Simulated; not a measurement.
# Se2Pt2O5, LDA with spin-orbit coupling: a self-consistent calculation at fixed positions

Program: an electronic-structure code (development build), plane waves with its own PAW datasets. The cell is a crystal's, with a point defect. It was generated, and needn't be a real material.

## Input

Lengths are in Å, energies in eV and positions fractional. Keys for the starting density, mixing and convergence are left out.

```yaml
crystal:
  lattice:
    - [3.828744, 0.074693, -0.005931]
    - [0.123265, 6.333659, -0.012955]
    - [-0.680703, -0.025347, 5.958617]
  atoms:
    - { symbol: Se, position: [0.540013, 0.280446, 0.33134] }
    - { symbol: Se, position: [0.416978, 0.765103, 0.643075] }
    - { symbol: Pt, position: [0.013508, 0.036789, 0.994775] }
    - { symbol: Pt, position: [0.952961, 0.462949, 0.013112] }
    - { symbol: O, position: [0.294593, 0.024044, 0.279202] }
    - { symbol: O, position: [0.705399, 0.543632, 0.690053] }
    - { symbol: O, position: [0.685849, 0.984622, 0.691627] }
    - { symbol: O, position: [0.70733, 0.237826, 0.008013] }
    - { symbol: O, position: [0.264288, 0.77787, 0.949286] }
kpoints:
  mp_grid: { grid: [5, 3, 3], shift: [0.0, 0.5, 0.0] }
magnetization:
  noncollinear: true
  spin_orbit: true
scf:
  occupations: { method: gaussian, width: 0.014 }
hamiltonian:
  pseudopotentials: { kind: paw_fr }
  xc: lda
total_charge: 1
basis:
  ecutwfc: 420
```

## Result

- Free energy: -38094.6082 eV per cell, -4232.7342 eV per atom (its zero depends on the PAW datasets)
- Energy extrapolated to zero smearing: -38094.6077 eV per cell
- Valence electrons: 97
- k-points at the start of the run: 23
- Spin: spinor wavefunctions, with every site's spin moment under 0.01 μB

Electrons near each atom are the smooth valence density's integral over a sphere (radii in Å: Se 1.40, Pt 1.40, O 0.95). The spheres may overlap, only waves up to 11 Å⁻¹ are summed, and the values aren't ionic charges.

| Atom | Electrons |
|---|---|
| Se 1 | 14.76 |
| Se 2 | 15.67 |
| Pt 3 | 17.94 |
| Pt 4 | 17.20 |
| O 5 | 5.57 |
| O 6 | 5.60 |
| O 7 | 5.61 |
| O 8 | 6.03 |
| O 9 | 5.59 |

Long-wave Fourier components of the smooth valence density, as its integral over the cell times exp(-iG·r), in electrons:

| h k l | d, Å | Re | Im |
|---|---|---|---|
| 0 1 0 | 6.330 | 5.75 | -5.96 |
| 0 0 1 | 5.957 | 21.0 | 4.25 |
| 0 1 -1 | 4.347 | 26.0 | -8.91 |
| 0 1 1 | 4.330 | -24.6 | -8.81 |
| 1 0 0 | 3.801 | -3.64 | 3.98 |
| 1 0 -1 | 3.386 | 37.8 | 2.50 |
| 1 1 0 | 3.315 | 15.0 | -13.9 |
| 1 -1 0 | 3.205 | -15.5 | -6.31 |
| 0 2 0 | 3.165 | 3.02 | 4.40 |
| 1 0 1 | 3.050 | 28.2 | 1.70 |
| 1 1 -1 | 3.032 | -7.78 | -7.68 |
| 0 0 2 | 2.979 | 10.5 | -4.53 |
| 1 -1 -1 | 2.941 | 16.0 | 2.96 |
| 0 2 -1 | 2.800 | 15.4 | -3.69 |

This state isn't known to be the ground state.
